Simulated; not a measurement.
# BeK4P2, a composed functional: a self-consistent calculation at fixed positions

Program: an electronic-structure code (development build), plane waves with its own PAW datasets. The cell is a known structure type with other elements put in, at an estimated volume. It was generated, and needn't be a real material.

## Input

Lengths are in Å, energies in eV and positions fractional. Keys for the starting density, mixing and convergence are left out.

```yaml
crystal:
  lattice:
    - [2.841449, 4.921534, 0.0]
    - [-2.841449, 4.921534, 0.0]
    - [0.0, -3.281019, 8.603328]
  atoms:
    - { symbol: Be, position: [0.0, 0.0, 0.0] }
    - { symbol: K, position: [0.37615, 0.37615, 0.12845] }
    - { symbol: K, position: [0.62385, 0.62385, 0.87155] }
    - { symbol: P, position: [0.07985, 0.07985, 0.23955] }
    - { symbol: P, position: [0.92015, 0.92015, 0.76045] }
    - { symbol: K, position: [0.20833, 0.20833, 0.62499] }
    - { symbol: K, position: [0.79167, 0.79167, 0.37501] }
kpoints:
  mp_grid: { grid: [3, 3, 1], shift: [0, 0, 0] }
magnetization:
  spin_polarized: false
scf:
  occupations: { method: fermi_dirac }
hamiltonian:
  pseudopotentials: { kind: paw }
  xc:
    exchange: pbe
    correlation: pbe
    exx: { coeff: 0.366, omega: 0.144 }
basis:
  ecutwfc: 420
```

## Result

The hybrid ran on the mesh above. Its free energy and density were then corrected to a 4×4×2 mesh, by adding the change that a PBE run showed between the two meshes.

- Free energy: -7765.0408 eV per cell, -1109.2915 eV per atom (its zero depends on the PAW datasets)
- Valence electrons: 48
- k-points at the start of the run: 4
- Spin: not polarised

Electrons near each atom are the smooth valence density's integral over a sphere (radii in Å: Be 1.31, K 1.40, P 1.39). The spheres may overlap, only waves up to 11 Å⁻¹ are summed, and the values aren't ionic charges.

| Atom | Electrons |
|---|---|
| Be 1 | 1.97 |
| K 2 | 7.83 |
| K 3 | 7.83 |
| P 4 | 4.41 |
| P 5 | 4.41 |
| K 6 | 7.82 |
| K 7 | 7.82 |

Long-wave Fourier components of the smooth valence density, as its integral over the cell times exp(-iG·r), in electrons:

| h k l | d, Å | Re | Im |
|---|---|---|---|
| 0 0 1 | 8.603 | 2.10 | 0.00 |
| 0 1 0 | 4.834 | 1.57 | 0.00 |
| 1 0 0 | 4.834 | 1.57 | 0.00 |
| 1 1 -1 | 4.834 | 1.57 | 0.00 |
| 0 1 -1 | 4.598 | -6.45 | 0.00 |
| 1 0 -1 | 4.598 | -6.45 | 0.00 |
| 1 1 0 | 4.598 | -6.45 | 0.00 |
| 0 0 2 | 4.302 | -6.38 | 0.00 |
| 0 1 1 | 3.913 | -7.76 | 0.00 |
| 1 0 1 | 3.913 | -7.76 | 0.00 |
| 1 1 -2 | 3.913 | -7.75 | 0.00 |
| 0 1 -2 | 3.562 | 16.3 | 0.00 |
| 1 0 -2 | 3.562 | 16.3 | 0.00 |
| 1 1 1 | 3.562 | 16.3 | 0.00 |

This state isn't known to be the ground state.
